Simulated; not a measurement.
# Cl2B2N2H10, r2SCAN: a self-consistent calculation at fixed positions

Program: an electronic-structure code (development build), plane waves with its own PAW datasets. The cell is a known structure type with other elements put in, at an estimated volume, with no exact symmetry. It was generated, and needn't be a real material.

## Input

Lengths are in Å, energies in eV and positions fractional. Keys for the starting density, mixing and convergence are left out.

```yaml
crystal:
  lattice:
    - [3.42759228, 3.00957891, -0.07185814]
    - [3.4354116, -3.01842818, -0.01834638]
    - [0.11158155, 0.07490885, -8.29079101]
  atoms:
    - { symbol: Cl, position: [0.659189, 0.346796, 0.157316] }
    - { symbol: Cl, position: [0.342353, 0.656926, 0.651648] }
    - { symbol: B, position: [0.853223, 0.141055, 0.97417] }
    - { symbol: B, position: [0.147549, 0.857348, 0.47966] }
    - { symbol: "N", position: [0.105091, 0.897347, 0.044926] }
    - { symbol: "N", position: [0.893213, 0.105234, 0.546488] }
    - { symbol: H, position: [0.973391, 0.317898, 0.908065] }
    - { symbol: H, position: [0.027065, 0.683679, 0.405302] }
    - { symbol: H, position: [0.683699, 0.027958, 0.910993] }
    - { symbol: H, position: [0.312672, 0.971873, 0.407656] }
    - { symbol: H, position: [0.213045, 0.785218, 0.951286] }
    - { symbol: H, position: [0.789138, 0.212287, 0.451984] }
    - { symbol: H, position: [0.013752, 0.7433, 0.114655] }
    - { symbol: H, position: [0.990417, 0.254023, 0.616747] }
    - { symbol: H, position: [0.262022, 0.989694, 0.11803] }
    - { symbol: H, position: [0.739937, 0.010632, 0.615084] }
kpoints:
  mp_grid: { grid: [4, 4, 2], shift: [0.5, 0.0, 0.0] }
magnetization:
  spin_polarized: false
scf:
  occupations: { method: fermi_dirac }
  lower_state_search: "off"
hamiltonian:
  pseudopotentials: { kind: paw }
  xc: r2scan
basis:
  ecutwfc: 500
```

## Result

- Free energy: -3417.2004 eV per cell, -213.5750 eV per atom (its zero depends on the PAW datasets)
- Energy extrapolated to zero smearing: -3417.2004 eV per cell
- Valence electrons: 40
- k-points at the start of the run: 16
- Spin: not polarised

Electrons near each atom are the smooth valence density's integral over a sphere (radii in Å: Cl 1.28, B 1.15, N 1.02, H 0.66). The spheres may overlap, only waves up to 11 Å⁻¹ are summed, and the values aren't ionic charges.

| Atom | Electrons |
|---|---|
| Cl 1 | 6.30 |
| Cl 2 | 6.33 |
| B 3 | 3.65 |
| B 4 | 3.69 |
| N 5 | 5.54 |
| N 6 | 5.58 |
| H 7 | 0.84 |
| H 8 | 0.81 |
| H 9 | 0.87 |
| H 10 | 0.87 |
| H 11 | 0.96 |
| H 12 | 0.94 |
| H 13 | 0.93 |
| H 14 | 0.89 |
| H 15 | 0.83 |
| H 16 | 0.94 |

Long-wave Fourier components of the smooth valence density, as its integral over the cell times exp(-iG·r), in electrons:

| h k l | d, Å | Re | Im |
|---|---|---|---|
| 0 0 1 | 8.288 | -0.18 | -0.05 |
| 0 1 0 | 4.535 | 6.17 | 0.04 |
| 1 0 0 | 4.522 | 6.18 | 0.03 |
| 0 0 2 | 4.144 | 9.83 | -11.2 |
| 1 0 1 | 4.022 | 3.25 | 2.08 |
| 0 1 1 | 3.985 | -3.00 | -1.71 |
| 0 1 -1 | 3.971 | 3.08 | -2.06 |
| 1 0 -1 | 3.918 | -2.94 | 1.82 |
| 1 1 0 | 3.431 | 19.5 | -0.15 |
| 1 1 1 | 3.200 | -0.29 | -0.04 |
| 1 1 -1 | 3.140 | 0.01 | -0.05 |
| 1 0 2 | 3.103 | 8.30 | 1.08 |
| 0 1 2 | 3.065 | 8.56 | 1.47 |
| 0 1 -2 | 3.053 | 8.31 | -1.06 |

This state isn't known to be the ground state.
